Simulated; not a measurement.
# TeO2Sm2, PBE: a self-consistent calculation at fixed positions

Program: an electronic-structure code (development build), plane waves with its own PAW datasets. The cell is a known structure type with other elements put in, at an estimated volume. It was generated, and needn't be a real material.

## Input

Lengths are in Å, energies in eV and positions fractional. Keys for the starting density, mixing and convergence are left out.

```yaml
crystal:
  lattice:
    - [0.0, 4.085727, 0.0]
    - [4.085727, 0.0, 0.0]
    - [2.042864, 2.042864, -6.488647]
  atoms:
    - { symbol: Te, position: [0.0, 0.0, 0.0] }
    - { symbol: O, position: [0.25, 0.75, 0.5] }
    - { symbol: O, position: [0.75, 0.25, 0.5] }
    - { symbol: Sm, position: [0.34175, 0.34175, 0.3165], spin: 5, spin_axis: [1.0, 0.0, 0.0] }
    - { symbol: Sm, position: [0.65825, 0.65825, 0.6835], spin: 5, spin_axis: [-0.5, 0.86602, 0.0] }
kpoints:
  mp_grid: { grid: [5, 5, 3], shift: [0.0, 0.0, 0.0] }
magnetization:
  noncollinear: true
  spin_orbit: false
scf:
  occupations: { method: fermi_dirac }
hamiltonian:
  pseudopotentials: { kind: paw }
  xc: pbe
basis:
  ecutwfc: 420
```

## Result

- Free energy: -24611.9820 eV per cell, -4922.3964 eV per atom (its zero depends on the PAW datasets)
- Energy extrapolated to zero smearing: -24611.7776 eV per cell
- Valence electrons: 60
- k-points at the start of the run: 24
- Spin: spinor wavefunctions
- Total spin moment of the cell: about (5.0, 8.8, 0.0) μB

Electrons near each atom are the smooth valence density's integral over a sphere (radii in Å: Te 1.40, O 0.95, Sm 1.40). The spheres may overlap, only waves up to 11 Å⁻¹ are summed, and the values aren't ionic charges. The spin moments are the program's own, under a smooth weight round each atom that overlaps its neighbours', so an atom can show some of a neighbour's spin and they needn't add up to the total.

| Atom | Electrons | Spin moment (x, y, z), μB |
|---|---|---|
| Te 1 | 14.12 | -0.07, -0.11, 0.00 |
| O 2 | 5.65 | 0.00, 0.00, 0.00 |
| O 3 | 5.65 | 0.00, 0.00, 0.00 |
| Sm 4 | 13.69 | 2.49, 4.31, 0.00 |
| Sm 5 | 13.69 | 2.49, 4.31, 0.00 |

Long-wave Fourier components of the smooth valence density, as its integral over the cell times exp(-iG·r), in electrons:

| h k l | d, Å | Re | Im |
|---|---|---|---|
| 0 0 1 | 6.489 | -8.46 | 0.00 |
| 0 1 0 | 3.897 | -0.18 | 0.00 |
| 1 0 0 | 3.897 | -0.18 | 0.00 |
| 0 1 1 | 3.897 | -0.16 | 0.00 |
| 1 0 1 | 3.897 | -0.16 | 0.00 |
| 0 0 2 | 3.244 | 7.04 | 0.00 |
| 0 1 -1 | 2.970 | 26.3 | 0.00 |
| 1 0 -1 | 2.970 | 26.3 | 0.00 |
| 0 1 2 | 2.970 | 26.3 | 0.00 |
| 1 0 2 | 2.970 | 26.3 | 0.00 |
| 1 -1 0 | 2.889 | 16.9 | 0.00 |
| 1 1 1 | 2.889 | 16.9 | 0.00 |
| 1 1 0 | 2.639 | 10.4 | 0.00 |
| 1 -1 1 | 2.639 | 10.4 | 0.00 |

This state isn't known to be the ground state. An open f shell has many self-consistent states, and a run often ends in a higher one.
